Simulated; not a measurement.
# Si2Ni, PBE: a self-consistent calculation at fixed positions

Program: an electronic-structure code (development build), plane waves with its own PAW datasets. The cell is a known structure type with other elements put in, then strained and with its atoms displaced. It was generated, and needn't be a real material.

## Input

Lengths are in Å, energies in eV and positions fractional. Keys for the starting density, mixing and convergence are left out.

```yaml
crystal:
  lattice:
    - [3.314251, 0.044872, 0.024579]
    - [-1.618265, 2.799901, 0.016301]
    - [0.028997, 0.038948, 3.877011]
  atoms:
    - { symbol: Si, position: [0.319183, 0.652861, 0.528289] }
    - { symbol: Si, position: [0.632972, 0.362604, 0.502639] }
    - { symbol: Ni, position: [0.024445, 0.036432, 0.996284] }
kpoints:
  mp_grid: { grid: [6, 6, 5], shift: [0.0, 0.0, 0.0] }
magnetization:
  spin_polarized: false
scf:
  occupations: { method: tetrahedron }
  lower_state_search: "off"
hamiltonian:
  pseudopotentials: { kind: paw }
  xc: pbe
basis:
  ecutwfc: 420
```

## Result

- Free energy: -7104.4998 eV per cell, -2368.1666 eV per atom (its zero depends on the PAW datasets)
- Valence electrons: 26
- k-points at the start of the run: 92
- Spin: not polarised

Electrons near each atom are the smooth valence density's integral over a sphere (radii in Å: Si 1.40, Ni 1.38). The spheres may overlap, only waves up to 11 Å⁻¹ are summed, and the values aren't ionic charges.

| Atom | Electrons |
|---|---|
| Si 1 | 4.94 |
| Si 2 | 4.92 |
| Ni 3 | 17.57 |

Long-wave Fourier components of the smooth valence density, as its integral over the cell times exp(-iG·r), in electrons:

| h k l | d, Å | Re | Im |
|---|---|---|---|
| 0 0 1 | 3.876 | 11.2 | 0.74 |
| 1 0 0 | 2.891 | 12.0 | -2.26 |
| 1 -1 0 | 2.824 | 12.6 | 0.88 |
| 0 1 0 | 2.821 | 11.6 | -2.96 |
| 1 0 1 | 2.343 | 12.3 | -1.50 |
| 0 1 1 | 2.303 | 12.0 | -2.46 |
| 1 0 -1 | 2.293 | 11.9 | -1.98 |
| 1 -1 1 | 2.285 | 11.7 | 1.17 |
| 1 -1 -1 | 2.280 | 11.8 | 0.65 |
| 0 1 -1 | 2.260 | 11.7 | -2.88 |
| 0 0 2 | 1.938 | 10.5 | 0.45 |
| 2 -1 0 | 1.657 | 8.23 | -0.89 |
| 1 1 0 | 1.655 | 7.72 | -3.33 |
| 1 0 2 | 1.627 | 8.67 | -0.90 |

This state isn't known to be the ground state.
